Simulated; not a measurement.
# Cu11Sb3, PBE: a self-consistent calculation at fixed positions

Program: an electronic-structure code (development build), plane waves with its own PAW datasets. The cell is strained, with displaced atoms. It was generated, and needn't be a real material.

## Input

Lengths are in Å, energies in eV and positions fractional. Keys for the starting density, mixing and convergence are left out.

```yaml
crystal:
  lattice:
    - [-4.273433, 0.05818, -0.059175]
    - [0.064649, -0.024169, 4.744415]
    - [-0.096038, 9.573789, 2.323398]
  atoms:
    - { symbol: Cu, position: [0.516997, 0.268873, 0.171947] }
    - { symbol: Cu, position: [0.510976, 0.399293, 0.834334] }
    - { symbol: Cu, position: [0.945519, 0.158879, 0.992006] }
    - { symbol: Cu, position: [0.457621, 0.095836, 0.43921] }
    - { symbol: Cu, position: [0.523547, 0.544015, 0.561876] }
    - { symbol: Sb, position: [0.003396, 0.017141, 0.311259] }
    - { symbol: Sb, position: [0.016787, 0.238904, 0.688657] }
    - { symbol: Cu, position: [0.000677, 0.533807, 0.176073] }
    - { symbol: Cu, position: [0.044153, 0.695356, 0.854066] }
    - { symbol: Cu, position: [0.016642, 0.433344, 0.420661] }
    - { symbol: Cu, position: [0.975683, 0.86539, 0.557172] }
    - { symbol: Sb, position: [0.539074, 0.8089, 0.989737] }
    - { symbol: Cu, position: [0.525976, 0.682594, 0.294289] }
    - { symbol: Cu, position: [0.501202, 0.970597, 0.683998] }
kpoints:
  mp_grid: { grid: [4, 4, 2], shift: [0.0, 0.5, 0.5] }
magnetization:
  spin_polarized: false
scf:
  occupations: { method: fermi_dirac }
  lower_state_search: "off"
hamiltonian:
  pseudopotentials: { kind: paw }
  xc: pbe
basis:
  ecutwfc: 420
```

## Result

- Free energy: -92327.0930 eV per cell, -6594.7924 eV per atom (its zero depends on the PAW datasets)
- Energy extrapolated to zero smearing: -92327.0317 eV per cell
- Valence electrons: 254
- k-points at the start of the run: 16
- Spin: not polarised

Electrons near each atom are the smooth valence density's integral over a sphere (radii in Å: Cu 1.40, Sb 1.40). The spheres may overlap, only waves up to 11 Å⁻¹ are summed, and the values aren't ionic charges.

| Atom | Electrons |
|---|---|
| Cu 1 | 18.71 |
| Cu 2 | 18.58 |
| Cu 3 | 18.63 |
| Cu 4 | 18.97 |
| Cu 5 | 18.78 |
| Sb 6 | 13.56 |
| Sb 7 | 13.39 |
| Cu 8 | 18.80 |
| Cu 9 | 18.66 |
| Cu 10 | 18.97 |
| Cu 11 | 19.05 |
| Sb 12 | 13.26 |
| Cu 13 | 18.76 |
| Cu 14 | 18.89 |

Long-wave Fourier components of the smooth valence density, as its integral over the cell times exp(-iG·r), in electrons:

| h k l | d, Å | Re | Im |
|---|---|---|---|
| 0 0 1 | 9.583 | -20.8 | -3.44 |
| 0 0 2 | 4.792 | -0.18 | 6.07 |
| 0 1 0 | 4.614 | -8.89 | -4.15 |
| 0 1 1 | 4.594 | -16.6 | 5.97 |
| 1 0 0 | 4.271 | -5.82 | 6.85 |
| 1 0 1 | 3.941 | 11.5 | 3.76 |
| 1 0 -1 | 3.863 | 6.23 | 10.8 |
| 0 1 -1 | 3.826 | -1.97 | -19.7 |
| 0 1 2 | 3.791 | 9.99 | -8.72 |
| 1 0 2 | 3.232 | 24.4 | 13.3 |
| 0 0 3 | 3.194 | -12.4 | 17.9 |
| 1 -1 0 | 3.187 | -1.24 | -2.33 |
| 1 -1 -1 | 3.160 | -12.6 | -1.03 |
| 1 0 -2 | 3.147 | 6.62 | -2.71 |

This state isn't known to be the ground state.
